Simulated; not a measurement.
# Si3Nb, PBE: a self-consistent calculation at fixed positions

Program: an electronic-structure code (development build), plane waves with its own PAW datasets. The cell is a known structure type with other elements put in, at an estimated volume. It was generated, and needn't be a real material.

## Input

Lengths are in Å, energies in eV and positions fractional. Keys for the starting density, mixing and convergence are left out.

```yaml
crystal:
  lattice:
    - [3.970232, 0.0, 0.0]
    - [0.0, 3.970232, 0.0]
    - [0.0, 0.0, 3.970232]
  atoms:
    - { symbol: Si, position: [0.0, 0.5, 0.5] }
    - { symbol: Si, position: [0.5, 0.0, 0.5] }
    - { symbol: Si, position: [0.5, 0.5, 0.0] }
    - { symbol: Nb, position: [0.0, 0.0, 0.0] }
kpoints:
  mp_grid: { grid: [5, 5, 5], shift: [0.0, 0.0, 0.0] }
magnetization:
  spin_polarized: false
scf:
  occupations: { method: fermi_dirac, width: 0.0468 }
  lower_state_search: "off"
hamiltonian:
  pseudopotentials: { kind: paw }
  xc: pbe
basis:
  ecutwfc: 420
```

## Result

- Free energy: -6458.9313 eV per cell, -1614.7328 eV per atom (its zero depends on the PAW datasets)
- Energy extrapolated to zero smearing: -6458.9183 eV per cell
- Valence electrons: 25
- k-points at the start of the run: 10
- Spin: not polarised

Electrons near each atom are the smooth valence density's integral over a sphere (radii in Å: Si 1.40, Nb 1.40). The spheres may overlap, only waves up to 11 Å⁻¹ are summed, and the values aren't ionic charges.

| Atom | Electrons |
|---|---|
| Si 1 | 3.38 |
| Si 2 | 3.38 |
| Si 3 | 3.38 |
| Nb 4 | 11.39 |

Long-wave Fourier components of the smooth valence density, as its integral over the cell times exp(-iG·r), in electrons:

| h k l | d, Å | Re | Im |
|---|---|---|---|
| 0 0 1 | 3.970 | 6.83 | 0.00 |
| 0 1 0 | 3.970 | 6.83 | 0.00 |
| 1 0 0 | 3.970 | 6.83 | 0.00 |
| 0 1 1 | 2.807 | 5.38 | 0.00 |
| 0 1 -1 | 2.807 | 5.38 | 0.00 |
| 1 0 1 | 2.807 | 5.38 | 0.00 |
| 1 0 -1 | 2.807 | 5.38 | 0.00 |
| 1 1 0 | 2.807 | 5.38 | 0.00 |
| 1 -1 0 | 2.807 | 5.38 | 0.00 |
| 1 1 1 | 2.292 | 5.53 | 0.00 |
| 1 1 -1 | 2.292 | 5.53 | 0.00 |
| 1 -1 1 | 2.292 | 5.53 | 0.00 |
| 1 -1 -1 | 2.292 | 5.53 | 0.00 |
| 0 0 2 | 1.985 | 3.59 | 0.00 |

This state isn't known to be the ground state.
